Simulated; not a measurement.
# Pt4Sr2, a composed functional: a self-consistent calculation at fixed positions

Program: an electronic-structure code (development build), plane waves with its own PAW datasets. The cell is a known structure type with other elements put in, at an estimated volume. It was generated, and needn't be a real material.

## Input

Lengths are in Å, energies in eV and positions fractional. Keys for the starting density, mixing and convergence are left out.

```yaml
crystal:
  lattice:
    - [0.0, 3.888382, 3.888382]
    - [3.888382, 0.0, 3.888382]
    - [3.888382, 3.888382, 0.0]
  atoms:
    - { symbol: Pt, position: [0.625, 0.625, 0.625] }
    - { symbol: Pt, position: [0.125, 0.625, 0.625] }
    - { symbol: Pt, position: [0.625, 0.625, 0.125] }
    - { symbol: Pt, position: [0.625, 0.125, 0.625] }
    - { symbol: Sr, position: [0.0, 0.0, 0.0] }
    - { symbol: Sr, position: [0.25, 0.25, 0.25] }
kpoints:
  mp_grid: { grid: [2, 2, 2], shift: [0, 0, 0] }
magnetization:
  spin_polarized: false
scf:
  occupations: { method: gaussian, width: 0.0384 }
hamiltonian:
  pseudopotentials: { kind: paw }
  xc: { exchange: pbesol, correlation: pbesol, exx: { coeff: 0.397 } }
basis:
  ecutwfc: 420
```

## Result

The hybrid ran on the mesh above. Its free energy and density were then corrected to a 4×4×4 mesh, by adding the change that a PBEsol run showed between the two meshes.

- Free energy: -56821.9908 eV per cell, -9470.3318 eV per atom (its zero depends on the PAW datasets)
- Valence electrons: 92
- k-points at the start of the run: 3
- Spin: not polarised

Electrons near each atom are the smooth valence density's integral over a sphere (radii in Å: Pt 1.40, Sr 1.40). The spheres may overlap, only waves up to 11 Å⁻¹ are summed, and the values aren't ionic charges.

| Atom | Electrons |
|---|---|
| Pt 1 | 17.13 |
| Pt 2 | 17.13 |
| Pt 3 | 17.13 |
| Pt 4 | 17.13 |
| Sr 5 | 8.12 |
| Sr 6 | 8.12 |

Long-wave Fourier components of the smooth valence density, as its integral over the cell times exp(-iG·r), in electrons:

| h k l | d, Å | Re | Im |
|---|---|---|---|
| 0 1 0 | 4.490 | -13.5 | 13.5 |
| 1 0 0 | 4.490 | -13.5 | 13.5 |
| 0 0 1 | 4.490 | -13.5 | 13.5 |
| 1 1 1 | 4.490 | -13.5 | -13.5 |
| 0 1 -1 | 2.749 | 8.06 | 0.00 |
| 1 0 -1 | 2.749 | 8.06 | 0.00 |
| 1 2 1 | 2.749 | 8.06 | 0.00 |
| 1 -1 0 | 2.749 | 8.06 | 0.00 |
| 2 1 1 | 2.749 | 8.06 | 0.00 |
| 1 1 2 | 2.749 | 8.06 | 0.00 |
| 1 2 0 | 2.345 | 14.9 | 14.9 |
| 2 1 0 | 2.345 | 14.9 | 14.9 |
| 2 2 1 | 2.345 | 14.9 | -14.9 |
| 0 2 1 | 2.345 | 14.9 | 14.9 |

This state isn't known to be the ground state.
